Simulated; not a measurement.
# MgAlBr5, r2SCAN: a self-consistent calculation at fixed positions

Program: an electronic-structure code (development build), plane waves with its own PAW datasets. The cell is a known structure type with other elements put in, at an estimated volume. It was generated, and needn't be a real material.

## Input

Lengths are in Å, energies in eV and positions fractional. Keys for the starting density, mixing and convergence are left out.

```yaml
crystal:
  lattice:
    - [0.0, 0.0, 4.700904]
    - [4.821644, -4.062043, 2.350452]
    - [4.821644, 4.062043, -2.350452]
  atoms:
    - { symbol: Mg, position: [0.0, 0.0, 0.0] }
    - { symbol: Al, position: [0.0, 0.5, 0.5] }
    - { symbol: Br, position: [0.0, 0.74, 0.74] }
    - { symbol: Br, position: [0.0, 0.26, 0.26] }
    - { symbol: Br, position: [0.5, 0.5, 0.5] }
    - { symbol: Br, position: [0.71, 0.79, 0.21] }
    - { symbol: Br, position: [0.29, 0.21, 0.79] }
kpoints:
  mp_grid: { grid: [5, 3, 3], shift: [0.5, 0.0, 0.0] }
magnetization:
  spin_polarized: false
scf:
  occupations: { method: gaussian, width: 0.0659 }
  lower_state_search: "off"
hamiltonian:
  pseudopotentials: { kind: paw }
  xc: r2scan
basis:
  ecutwfc: 500
```

## Result

- Free energy: -16438.6631 eV per cell, -2348.3804 eV per atom (its zero depends on the PAW datasets)
- Energy extrapolated to zero smearing: -16438.6631 eV per cell
- Valence electrons: 48
- k-points at the start of the run: 16
- Spin: not polarised

Electrons near each atom are the smooth valence density's integral over a sphere (radii in Å: Mg 1.40, Al 1.40, Br 1.40). The spheres may overlap, only waves up to 11 Å⁻¹ are summed, and the values aren't ionic charges.

| Atom | Electrons |
|---|---|
| Mg 1 | 8.72 |
| Al 2 | 2.70 |
| Br 3 | 6.27 |
| Br 4 | 6.27 |
| Br 5 | 6.33 |
| Br 6 | 6.22 |
| Br 7 | 6.22 |

Long-wave Fourier components of the smooth valence density, as its integral over the cell times exp(-iG·r), in electrons:

| h k l | d, Å | Re | Im |
|---|---|---|---|
| 0 0 1 | 6.213 | 3.26 | 0.00 |
| 0 1 0 | 6.213 | 3.26 | 0.00 |
| 0 1 1 | 4.822 | 14.3 | 0.00 |
| 1 0 -1 | 4.226 | 1.69 | 0.00 |
| 1 1 0 | 4.226 | 1.69 | 0.00 |
| 1 0 0 | 4.069 | 10.9 | 0.00 |
| 1 1 -1 | 4.069 | 10.9 | 0.00 |
| 0 1 -1 | 4.062 | 14.2 | 0.00 |
| 1 0 -2 | 3.110 | -3.17 | 0.00 |
| 1 1 1 | 3.110 | -3.17 | 0.00 |
| 1 2 0 | 3.110 | -3.17 | 0.00 |
| 1 -1 -1 | 3.110 | -3.17 | 0.00 |
| 0 0 2 | 3.107 | -0.89 | 0.00 |
| 0 2 0 | 3.107 | -0.89 | 0.00 |

This state isn't known to be the ground state.
